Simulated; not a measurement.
# C2AsH7, B3LYP5: a self-consistent calculation at fixed positions

Program: an electronic-structure code (development build), plane waves with its own PAW datasets. The system is an isolated atom, molecule or cluster in a periodic box.

## Input

Lengths are in Å, energies in eV and positions fractional. Keys for the starting density, mixing and convergence are left out.

```yaml
crystal:
  lattice:
    - [15.525035, 0.0, 0.0]
    - [0.0, 14.429062, 0.0]
    - [0.0, 0.0, 14.390267]
  atoms:
    - { symbol: C, position: [0.444232317, 0.481786021, 0.548917201] }
    - { symbol: C, position: [0.479400443, 0.473910872, 0.443576609] }
    - { symbol: As, position: [0.598406813, 0.484911367, 0.444370922] }
    - { symbol: H, position: [0.472609264, 0.423972471, 0.589509301] }
    - { symbol: H, position: [0.380486773, 0.469247871, 0.544926426] }
    - { symbol: H, position: [0.463290314, 0.545326607, 0.579350072] }
    - { symbol: H, position: [0.448961574, 0.534237263, 0.410490699] }
    - { symbol: H, position: [0.462175744, 0.409387019, 0.41657795] }
    - { symbol: H, position: [0.619513227, 0.457461148, 0.547154846] }
    - { symbol: H, position: [0.607508949, 0.590612981, 0.462198607] }
kpoints:
  mp_grid: { grid: [1, 1, 1], shift: [0, 0, 0] }
magnetization:
  spin_polarized: false
scf:
  occupations: { method: gaussian, width: 0.1426 }
hamiltonian:
  pseudopotentials: { kind: paw }
  xc: b3lyp5
basis:
  ecutwfc: 420
```

## Result

- Free energy: -5477.2562 eV per cell, -547.7256 eV per atom (its zero depends on the PAW datasets)
- Valence electrons: 30
- k-points at the start of the run: 1
- Spin: not polarised

Electrons near each atom are the smooth valence density's integral over a sphere (radii in Å: C 1.06, As 1.40, H 0.66). The spheres may overlap, only waves up to 11 Å⁻¹ are summed, and the values aren't ionic charges.

| Atom | Electrons |
|---|---|
| C 1 | 4.64 |
| C 2 | 4.53 |
| As 3 | 14.57 |
| H 4 | 0.86 |
| H 5 | 1.00 |
| H 6 | 0.92 |
| H 7 | 0.87 |
| H 8 | 0.94 |
| H 9 | 0.69 |
| H 10 | 0.69 |

Long-wave Fourier components of the smooth valence density, as its integral over the cell times exp(-iG·r), in electrons:

| h k l | d, Å | Re | Im |
|---|---|---|---|
| 1 0 0 | 15.525 | -25.5 | 6.47 |
| 0 1 0 | 14.429 | -28.7 | -2.89 |
| 0 0 1 | 14.390 | -27.4 | -4.91 |
| 1 1 0 | 10.569 | 24.7 | -3.73 |
| 1 -1 0 | 10.569 | 24.2 | -8.79 |
| 1 0 1 | 10.554 | 26.5 | -1.98 |
| 1 0 -1 | 10.554 | 20.1 | -10.0 |
| 0 1 1 | 10.189 | 25.8 | 7.35 |
| 0 1 -1 | 10.189 | 26.6 | -2.15 |
| 1 1 1 | 8.518 | -25.3 | -0.55 |
| 1 1 -1 | 8.518 | -19.7 | 7.61 |
| 1 -1 1 | 8.518 | -25.5 | 4.40 |
| 1 -1 -1 | 8.518 | -18.7 | 11.8 |
| 2 0 0 | 7.763 | 14.5 | -9.15 |

This state isn't known to be the ground state.
